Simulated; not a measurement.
# MoO6CoSr2, PBE +U: a self-consistent calculation at fixed positions

Program: an electronic-structure code (development build), plane waves with its own PAW datasets. The cell is strained, with displaced atoms. It was generated, and needn't be a real material.

## Input

Lengths are in Å, energies in eV and positions fractional. Keys for the starting density, mixing and convergence are left out.

```yaml
crystal:
  lattice:
    - [-0.056066, 4.012949, 3.961056]
    - [3.962507, -0.053631, 3.958621]
    - [3.929833, 3.97784, -0.020958]
  atoms:
    - { symbol: Mo, position: [0.013792, 0.997547, 6.0e-05], spin: 2.0 }
    - { symbol: O, position: [0.759469, 0.271169, 0.247044] }
    - { symbol: O, position: [0.245239, 0.755081, 0.243659] }
    - { symbol: O, position: [0.235473, 0.757547, 0.745603] }
    - { symbol: O, position: [0.771056, 0.263522, 0.736365] }
    - { symbol: O, position: [0.253807, 0.232943, 0.759317] }
    - { symbol: O, position: [0.743109, 0.732445, 0.269302] }
    - { symbol: Co, position: [0.492307, 0.518873, 0.485709], spin: -3.0 }
    - { symbol: Sr, position: [0.256832, 0.255444, 0.241333] }
    - { symbol: Sr, position: [0.754315, 0.741737, 0.749504] }
kpoints:
  mp_grid: { grid: [4, 4, 4], shift: [0.0, 0.5, 0.0] }
magnetization:
  spin_polarized: true
scf:
  occupations: { method: fermi_dirac }
hamiltonian:
  pseudopotentials: { kind: paw }
  xc: pbe
  hubbard:
    projectors: all-electron-ortho-atomic
    sites:
      - { species: Co, l: d, u: 3.55, j: 0.75 }
      - { species: Mo, l: d, u: 4.55, j: 0.94 }
    double_counting: amf
basis:
  ecutwfc: 420
```

## Result

- Free energy: -20583.2748 eV per cell, -2058.3275 eV per atom (its zero depends on the PAW datasets)
- Energy extrapolated to zero smearing: -20583.2654 eV per cell
- Valence electrons: 87
- k-points at the start of the run: 32
- Spin: collinear
- Total spin moment of the cell: about -1.0 μB

Electrons near each atom are the smooth valence density's integral over a sphere (radii in Å: Mo 1.40, O 0.95, Co 1.39, Sr 1.40). The spheres may overlap, only waves up to 11 Å⁻¹ are summed, and the values aren't ionic charges. The spin moments are the program's own, from other spheres that don't overlap.

| Atom | Electrons | Spin moment, μB |
|---|---|---|
| Mo 1 | 13.24 | -0.05 |
| O 2 | 5.67 | -0.01 |
| O 3 | 5.73 | -0.03 |
| O 4 | 5.70 | -0.01 |
| O 5 | 5.65 | -0.03 |
| O 6 | 5.72 | 0.00 |
| O 7 | 5.68 | 0.00 |
| Co 8 | 17.19 | -0.76 |
| Sr 9 | 8.00 | 0.00 |
| Sr 10 | 8.01 | 0.00 |

Long-wave Fourier components of the smooth valence density, as the integral over the cell of the density times exp(-iG·r), in electrons:

| h k l | d, Å | Re | Im |
|---|---|---|---|
| 1 0 0 | 4.641 | -3.03 | -1.50 |
| 0 1 0 | 4.637 | -5.50 | 1.90 |
| 0 0 1 | 4.588 | -4.48 | -1.29 |
| 1 1 1 | 4.556 | -4.40 | -0.92 |
| 1 0 1 | 4.021 | 21.3 | 0.63 |
| 0 1 1 | 3.973 | 21.5 | 0.21 |
| 1 1 0 | 3.970 | 21.3 | -4.46 |
| 1 -1 0 | 2.858 | 19.0 | -0.95 |
| 0 1 -1 | 2.832 | 18.9 | -4.22 |
| 2 1 1 | 2.819 | 18.8 | -0.36 |
| 1 0 -1 | 2.817 | 18.9 | -3.45 |
| 1 2 1 | 2.800 | 19.0 | -2.38 |
| 1 1 2 | 2.796 | 18.7 | 0.65 |
| 1 -1 1 | 2.436 | -4.42 | -3.44 |

This state isn't known to be the ground state.
